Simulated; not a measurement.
# BaNd2NiO5, a composed functional +U: a self-consistent calculation at fixed positions

Program: an electronic-structure code (development build), plane waves with its own PAW datasets. The cell matches entry 2002116 of the Crystallography Open Database, at 0.979 times its volume per atom.

## Input

Lengths are in Å, energies in eV and positions fractional. Keys for the starting density, mixing and convergence are left out.

```yaml
crystal:
  lattice:
    - [0.0, 5.889105, 0.0]
    - [3.801312, 0.0, 0.0]
    - [1.900656, 2.944552, -5.782382]
  atoms:
    - { symbol: Ba, position: [0.0, 0.0, 0.0] }
    - { symbol: Nd, position: [0.7023, 0.2023, 0.5954] }
    - { symbol: Nd, position: [0.2977, 0.7977, 0.4046] }
    - { symbol: Ni, position: [0.5, 0.5, 0.0] }
    - { symbol: O, position: [0.112, 0.356, 0.288] }
    - { symbol: O, position: [0.6, 0.356, 0.288] }
    - { symbol: O, position: [0.888, 0.644, 0.712] }
    - { symbol: O, position: [0.4, 0.644, 0.712] }
    - { symbol: O, position: [0.5, 0.0, 0.0] }
kpoints:
  mp_grid: { grid: [4, 5, 3], shift: [0.5, 0.5, 0.0] }
magnetization:
  spin_polarized: false
scf:
  occupations: { method: fermi_dirac, width: 0.1022 }
hamiltonian:
  pseudopotentials: { kind: paw }
  xc: { exchange: { rpw86: 0.61, slater: 0.39 }, correlation: pbesol }
  hubbard:
    projectors: atomic
    sites:
      - { species: Nd, l: f, u_eff: 5.64 }
      - { species: Ni, l: d, u_eff: 2.8 }
basis:
  ecutwfc: 420
```

## Result

- Free energy: -29108.0678 eV per cell, -3234.2298 eV per atom (its zero depends on the PAW datasets)
- Energy extrapolated to zero smearing: -29107.9049 eV per cell
- Valence electrons: 86
- k-points at the start of the run: 30 (the crystal's symmetry wasn't imposed)
- Spin: not polarised

Electrons near each atom are the smooth valence density's integral over a sphere (radii in Å: Ba 1.40, Nd 1.40, Ni 1.38, O 0.95). The spheres may overlap, only waves up to 11 Å⁻¹ are summed, and the values aren't ionic charges.

| Atom | Electrons |
|---|---|
| Ba 1 | 7.33 |
| Nd 2 | 11.62 |
| Nd 3 | 11.62 |
| Ni 4 | 18.02 |
| O 5 | 5.63 |
| O 6 | 5.64 |
| O 7 | 5.63 |
| O 8 | 5.64 |
| O 9 | 5.74 |

Eigenvalues of the Hubbard occupation matrices (for one spin):

- Nd 2 4f: 0.01 0.02 0.02 0.02 0.03 0.54 0.99
- Nd 3 4f: 0.01 0.02 0.02 0.02 0.03 0.54 0.99
- Ni 4 3d: 0.65 0.81 0.97 0.98 0.99

Long-wave Fourier components of the smooth valence density, as its integral over the cell times exp(-iG·r), in electrons:

| h k l | d, Å | Re | Im |
|---|---|---|---|
| 0 0 1 | 5.782 | 5.81 | 0.00 |
| 1 0 0 | 5.248 | -21.7 | 0.00 |
| 1 0 1 | 5.248 | -21.7 | 0.00 |
| 0 1 0 | 3.611 | -12.8 | 0.00 |
| 0 1 1 | 3.611 | -12.8 | 0.00 |
| 1 0 -1 | 3.225 | -2.98 | 0.00 |
| 1 0 2 | 3.225 | -2.98 | 0.00 |
| 1 1 1 | 3.194 | -0.43 | 0.00 |
| 1 -1 0 | 3.194 | -0.43 | 0.00 |
| 2 0 1 | 2.945 | 16.0 | 0.00 |
| 0 0 2 | 2.891 | 9.77 | 0.00 |
| 1 1 0 | 2.796 | 21.5 | 0.00 |
| 1 -1 -1 | 2.796 | 21.5 | 0.00 |
| 1 1 2 | 2.796 | 21.5 | 0.00 |

This state isn't known to be the ground state.
